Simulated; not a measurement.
# LaFeGe3, r2SCAN: a self-consistent calculation at fixed positions

Program: an electronic-structure code (development build), plane waves with its own PAW datasets. The cell is disordered. It was generated, and needn't be a real material.

## Input

Lengths are in Å, energies in eV and positions fractional. Keys for the starting density, mixing and convergence are left out.

```yaml
crystal:
  lattice:
    - [4.939165, 1.125178, 0.415898]
    - [-0.490885, 4.679994, 0.12464]
    - [0.724487, 0.295643, 4.103397]
  atoms:
    - { symbol: La, position: [0.945894, 0.715705, 0.327762] }
    - { symbol: Fe, position: [0.549248, 0.523378, 0.011509] }
    - { symbol: Ge, position: [0.614281, 0.023454, 0.915018] }
    - { symbol: Ge, position: [0.208342, 0.358435, 0.774187] }
    - { symbol: Ge, position: [0.374627, 0.915217, 0.532554] }
kpoints:
  mp_grid: { grid: [4, 4, 5], shift: [0.0, 0.5, 0.0] }
magnetization:
  spin_polarized: false
scf:
  occupations: { method: cold, width: 0.0293 }
  lower_state_search: "off"
hamiltonian:
  pseudopotentials: { kind: paw }
  xc: r2scan
basis:
  ecutwfc: 500
```

## Result

- Free energy: -23657.0059 eV per cell, -4731.4012 eV per atom (its zero depends on the PAW datasets)
- Energy extrapolated to zero smearing: -23657.0061 eV per cell
- Valence electrons: 69
- k-points at the start of the run: 40
- Spin: not polarised

Electrons near each atom are the smooth valence density's integral over a sphere (radii in Å: La 1.40, Fe 1.40, Ge 1.40). The spheres may overlap, only waves up to 11 Å⁻¹ are summed, and the values aren't ionic charges.

| Atom | Electrons |
|---|---|
| La 1 | 8.41 |
| Fe 2 | 15.75 |
| Ge 3 | 13.33 |
| Ge 4 | 13.12 |
| Ge 5 | 13.31 |

Long-wave Fourier components of the smooth valence density, as the integral over the cell of the density times exp(-iG·r), in electrons:

| h k l | d, Å | Re | Im |
|---|---|---|---|
| 1 0 0 | 4.875 | -20.8 | -5.44 |
| 0 1 0 | 4.667 | -0.87 | 3.99 |
| 0 0 1 | 4.024 | 10.7 | 12.8 |
| 1 0 1 | 3.591 | -3.53 | 8.58 |
| 1 1 0 | 3.562 | -10.7 | 1.09 |
| 1 -1 0 | 3.208 | 0.02 | 4.72 |
| 0 1 1 | 3.123 | -0.99 | -5.43 |
| 1 1 1 | 3.027 | 3.91 | -1.77 |
| 0 1 -1 | 2.977 | -22.5 | -9.40 |
| 1 0 -1 | 2.772 | -19.4 | 17.7 |
| 1 -1 1 | 2.694 | 0.99 | 5.92 |
| 2 0 0 | 2.438 | 3.76 | -8.44 |
| 1 1 -1 | 2.411 | 9.06 | 18.9 |
| 2 0 1 | 2.373 | 14.6 | -30.7 |

This state isn't known to be the ground state. Spin polarisation was switched off, and a magnetic state may lie much lower.
